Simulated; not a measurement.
# Th2Mg4, PBE: a self-consistent calculation at fixed positions

Program: an electronic-structure code (development build), plane waves with its own PAW datasets. The cell is strained, with displaced atoms. It was generated, and needn't be a real material.

## Input

Lengths are in Å, energies in eV and positions fractional. Keys for the starting density, mixing and convergence are left out.

```yaml
crystal:
  lattice:
    - [-0.009132, 4.270934, 4.249591]
    - [4.380861, -0.067307, 4.307766]
    - [4.359224, 4.307471, -0.045669]
  atoms:
    - { symbol: Th, position: [0.027031, 0.025011, 0.014909] }
    - { symbol: Th, position: [0.160483, 0.266745, 0.267499] }
    - { symbol: Mg, position: [0.643247, 0.662132, 0.625623] }
    - { symbol: Mg, position: [0.137065, 0.652481, 0.609687] }
    - { symbol: Mg, position: [0.609448, 0.607687, 0.09519] }
    - { symbol: Mg, position: [0.653413, 0.115153, 0.657223] }
kpoints:
  mp_grid: { grid: [4, 4, 4], shift: [0.5, 0.5, 0.5] }
magnetization:
  spin_polarized: false
scf:
  occupations: { method: fermi_dirac }
  lower_state_search: "off"
hamiltonian:
  pseudopotentials: { kind: paw }
  xc: pbe
basis:
  ecutwfc: 420
```

## Result

- Free energy: -34161.6165 eV per cell, -5693.6027 eV per atom (its zero depends on the PAW datasets)
- Energy extrapolated to zero smearing: -34161.5166 eV per cell
- Valence electrons: 64
- k-points at the start of the run: 32
- Spin: not polarised

Electrons near each atom are the smooth valence density's integral over a sphere (radii in Å: Th 1.40, Mg 1.40). The spheres may overlap, only waves up to 11 Å⁻¹ are summed, and the values aren't ionic charges.

| Atom | Electrons |
|---|---|
| Th 1 | 8.53 |
| Th 2 | 8.54 |
| Mg 3 | 8.97 |
| Mg 4 | 8.97 |
| Mg 5 | 9.02 |
| Mg 6 | 9.00 |

Long-wave Fourier components of the smooth valence density, as its integral over the cell times exp(-iG·r), in electrons:

| h k l | d, Å | Re | Im |
|---|---|---|---|
| 0 1 0 | 5.060 | -2.84 | 5.10 |
| 0 0 1 | 5.027 | -3.46 | 5.48 |
| 1 0 0 | 4.969 | 0.45 | 4.92 |
| 1 1 1 | 4.955 | -5.77 | -9.28 |
| 0 1 1 | 4.375 | -3.90 | -0.46 |
| 1 0 1 | 4.322 | -6.10 | -4.45 |
| 1 1 0 | 4.301 | 2.24 | -4.82 |
| 0 1 -1 | 3.086 | 7.66 | -5.09 |
| 1 -1 0 | 3.085 | 7.15 | 4.19 |
| 1 2 1 | 3.071 | 7.09 | 5.80 |
| 1 1 2 | 3.064 | 7.70 | -6.39 |
| 1 0 -1 | 3.063 | 6.93 | 3.34 |
| 2 1 1 | 3.012 | 4.50 | 5.60 |
| 0 2 1 | 2.644 | 18.0 | 5.18 |

This state isn't known to be the ground state.
